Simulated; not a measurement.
# SrO6GeBi, LDA with spin-orbit coupling: a self-consistent calculation at fixed positions

Program: an electronic-structure code (development build), plane waves with its own PAW datasets. The cell is a known structure type with other elements put in, then strained and with its atoms displaced. It was generated, and needn't be a real material.

## Input

Lengths are in Å, energies in eV and positions fractional. Keys for the starting density, mixing and convergence are left out.

```yaml
crystal:
  lattice:
    - [2.560557, 4.442889, 0.136868]
    - [-2.732625, 4.542232, 0.080432]
    - [0.060206, 0.133836, 5.463985]
  atoms:
    - { symbol: Sr, position: [0.006057, 0.018796, 0.991225] }
    - { symbol: O, position: [0.371383, 0.63804, 0.33181] }
    - { symbol: O, position: [0.973459, 0.382767, 0.292218] }
    - { symbol: O, position: [0.59337, 0.014721, 0.303476] }
    - { symbol: O, position: [0.009848, 0.615083, 0.695766] }
    - { symbol: O, position: [0.639047, 0.361484, 0.688365] }
    - { symbol: O, position: [0.341875, 0.041908, 0.700398] }
    - { symbol: Ge, position: [0.645368, 0.708742, 0.494731] }
    - { symbol: Bi, position: [0.346533, 0.330968, 0.52255] }
kpoints:
  mp_grid: { grid: [4, 4, 4], shift: [0.5, 0.5, 0.5] }
magnetization:
  noncollinear: true
  spin_orbit: true
scf:
  occupations: { method: methfessel_paxton, width: 0.0141 }
hamiltonian:
  pseudopotentials: { kind: paw_fr }
  xc: lda
basis:
  ecutwfc: 420
```

## Result

- Free energy: -23112.4513 eV per cell, -2568.0501 eV per atom (its zero depends on the PAW datasets)
- Energy extrapolated to zero smearing: -23112.4513 eV per cell
- Valence electrons: 75
- k-points at the start of the run: 32
- Spin: spinor wavefunctions, with every site's spin moment under 0.01 μB

Electrons near each atom are the smooth valence density's integral over a sphere (radii in Å: Sr 1.40, O 0.95, Ge 1.40, Bi 1.40). The spheres may overlap, only waves up to 11 Å⁻¹ are summed, and the values aren't ionic charges.

| Atom | Electrons |
|---|---|
| Sr 1 | 8.04 |
| O 2 | 5.70 |
| O 3 | 5.52 |
| O 4 | 5.77 |
| O 5 | 5.71 |
| O 6 | 5.74 |
| O 7 | 5.86 |
| Ge 8 | 13.88 |
| Bi 9 | 14.48 |

Long-wave Fourier components of the smooth valence density, as its integral over the cell times exp(-iG·r), in electrons:

| h k l | d, Å | Re | Im |
|---|---|---|---|
| 0 0 1 | 5.458 | -27.9 | 1.90 |
| 0 1 0 | 4.636 | -5.82 | -1.23 |
| 1 1 0 | 4.486 | -9.46 | -1.42 |
| 1 0 0 | 4.481 | -10.1 | -0.77 |
| 1 1 1 | 3.553 | 13.2 | -0.78 |
| 0 1 1 | 3.542 | 17.1 | -3.34 |
| 1 0 1 | 3.541 | 21.3 | 0.72 |
| 0 1 -1 | 3.524 | 11.4 | -2.39 |
| 1 0 -1 | 3.391 | 16.2 | -1.58 |
| 1 1 -1 | 3.385 | 17.6 | -0.61 |
| 0 0 2 | 2.729 | 1.18 | -0.63 |
| 1 2 0 | 2.648 | 6.96 | -3.71 |
| 1 -1 0 | 2.645 | 6.19 | 0.77 |
| 2 1 0 | 2.561 | 9.44 | -1.60 |

A later search on this cell and these settings reached a state 11 meV per atom lower, so the state above isn't the ground state.
